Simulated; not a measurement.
# P4W2, PBE: a self-consistent calculation at fixed positions

Program: an electronic-structure code (development build), plane waves with its own PAW datasets. The cell is disordered. It was generated, and needn't be a real material.

## Input

Lengths are in Å, energies in eV and positions fractional. Keys for the starting density, mixing and convergence are left out.

```yaml
crystal:
  lattice:
    - [4.317661, -0.072544, 0.612931]
    - [-0.541995, 4.716424, 0.125321]
    - [-0.941391, 0.148051, 4.215826]
  atoms:
    - { symbol: P, position: [0.706575, 0.161324, 0.445748] }
    - { symbol: P, position: [0.840988, 0.546538, 0.69908] }
    - { symbol: P, position: [0.442876, 0.740456, 0.844602] }
    - { symbol: P, position: [0.508612, 0.205227, 0.900419] }
    - { symbol: W, position: [0.260984, 0.46298, 0.352058] }
    - { symbol: W, position: [0.988969, 0.948854, 0.050196] }
kpoints:
  mp_grid: { grid: [4, 4, 4], shift: [0.5, 0.0, 0.0] }
magnetization:
  spin_polarized: false
scf:
  occupations: { method: fermi_dirac }
  lower_state_search: "off"
hamiltonian:
  pseudopotentials: { kind: paw }
  xc: pbe
basis:
  ecutwfc: 420
```

## Result

- Free energy: -23788.3839 eV per cell, -3964.7306 eV per atom (its zero depends on the PAW datasets)
- Energy extrapolated to zero smearing: -23788.3272 eV per cell
- Valence electrons: 48
- k-points at the start of the run: 32
- Spin: not polarised

Electrons near each atom are the smooth valence density's integral over a sphere (radii in Å: P 1.39, W 1.40). The spheres may overlap, only waves up to 11 Å⁻¹ are summed, and the values aren't ionic charges.

| Atom | Electrons |
|---|---|
| P 1 | 5.13 |
| P 2 | 5.23 |
| P 3 | 5.22 |
| P 4 | 5.42 |
| W 5 | 12.46 |
| W 6 | 12.55 |

Long-wave Fourier components of the smooth valence density, as its integral over the cell times exp(-iG·r), in electrons:

| h k l | d, Å | Re | Im |
|---|---|---|---|
| 0 1 0 | 4.698 | -0.93 | -0.75 |
| 1 0 0 | 4.316 | 4.32 | -4.78 |
| 0 0 1 | 4.296 | 3.87 | -5.08 |
| 1 -1 0 | 3.387 | 6.40 | 4.34 |
| 0 1 1 | 3.297 | 9.53 | 6.45 |
| 1 0 -1 | 3.156 | 11.7 | 6.03 |
| 0 1 -1 | 3.058 | 13.2 | 2.32 |
| 1 1 0 | 3.004 | 5.78 | 10.3 |
| 1 0 1 | 2.945 | -0.94 | -0.59 |
| 1 -1 -1 | 2.813 | 0.06 | -1.52 |
| 1 -1 1 | 2.530 | 9.90 | -8.49 |
| 1 1 1 | 2.462 | 11.3 | -3.12 |
| 1 1 -1 | 2.462 | -1.04 | 0.09 |
| 0 2 0 | 2.349 | 7.58 | 3.72 |

This state isn't known to be the ground state.
